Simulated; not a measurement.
# FeSc3C4, PBE: a self-consistent calculation at fixed positions

Program: an electronic-structure code (development build), plane waves with its own PAW datasets. The cell is disordered. It was generated, and needn't be a real material.

## Input

Lengths are in Å, energies in eV and positions fractional. Keys for the starting density, mixing and convergence are left out.

```yaml
crystal:
  lattice:
    - [4.623867, 0.169609, 0.374547]
    - [0.38151, 4.710744, 0.073811]
    - [-0.831195, 0.114933, 4.466531]
  atoms:
    - { symbol: Fe, position: [0.754818, 0.636561, 0.483903] }
    - { symbol: Sc, position: [0.612858, 0.076173, 0.026192] }
    - { symbol: Sc, position: [0.061276, 0.401653, 0.949005] }
    - { symbol: Sc, position: [0.159969, 0.870392, 0.26061] }
    - { symbol: C, position: [0.498641, 0.534764, 0.12688] }
    - { symbol: C, position: [0.280686, 0.423733, 0.415523] }
    - { symbol: C, position: [0.396405, 0.112553, 0.579666] }
    - { symbol: C, position: [0.974451, 0.234007, 0.503533] }
kpoints:
  mp_grid: { grid: [4, 4, 4], shift: [0.5, 0.5, 0.0] }
magnetization:
  spin_polarized: false
scf:
  occupations: { method: fermi_dirac }
  lower_state_search: "off"
hamiltonian:
  pseudopotentials: { kind: paw }
  xc: pbe
basis:
  ecutwfc: 420
```

## Result

- Free energy: -11883.8024 eV per cell, -1485.4753 eV per atom (its zero depends on the PAW datasets)
- Energy extrapolated to zero smearing: -11883.6857 eV per cell
- Valence electrons: 65
- k-points at the start of the run: 32
- Spin: not polarised

Electrons near each atom are the smooth valence density's integral over a sphere (radii in Å: Fe 1.40, Sc 1.40, C 1.06). The spheres may overlap, only waves up to 11 Å⁻¹ are summed, and the values aren't ionic charges.

| Atom | Electrons |
|---|---|
| Fe 1 | 15.85 |
| Sc 2 | 9.92 |
| Sc 3 | 10.06 |
| Sc 4 | 10.31 |
| C 5 | 3.74 |
| C 6 | 3.84 |
| C 7 | 3.77 |
| C 8 | 3.68 |

Long-wave Fourier components of the smooth valence density, as its integral over the cell times exp(-iG·r), in electrons:

| h k l | d, Å | Re | Im |
|---|---|---|---|
| 0 1 0 | 4.690 | -5.74 | 1.80 |
| 1 0 0 | 4.584 | 3.13 | 4.34 |
| 0 0 1 | 4.518 | -4.34 | -10.7 |
| 1 1 0 | 3.497 | -12.1 | -4.67 |
| 1 0 -1 | 3.403 | 1.61 | -6.92 |
| 0 1 1 | 3.318 | 13.7 | -13.8 |
| 0 1 -1 | 3.193 | -1.02 | -8.10 |
| 1 -1 0 | 3.096 | 0.19 | -4.81 |
| 1 0 1 | 3.060 | -5.09 | -6.38 |
| 1 1 -1 | 2.838 | 3.42 | 20.0 |
| 1 1 1 | 2.698 | 3.66 | 2.34 |
| 1 -1 -1 | 2.677 | -9.67 | 13.9 |
| 1 -1 1 | 2.446 | -19.1 | 9.87 |
| 0 2 0 | 2.345 | 4.06 | -5.37 |

This state isn't known to be the ground state.
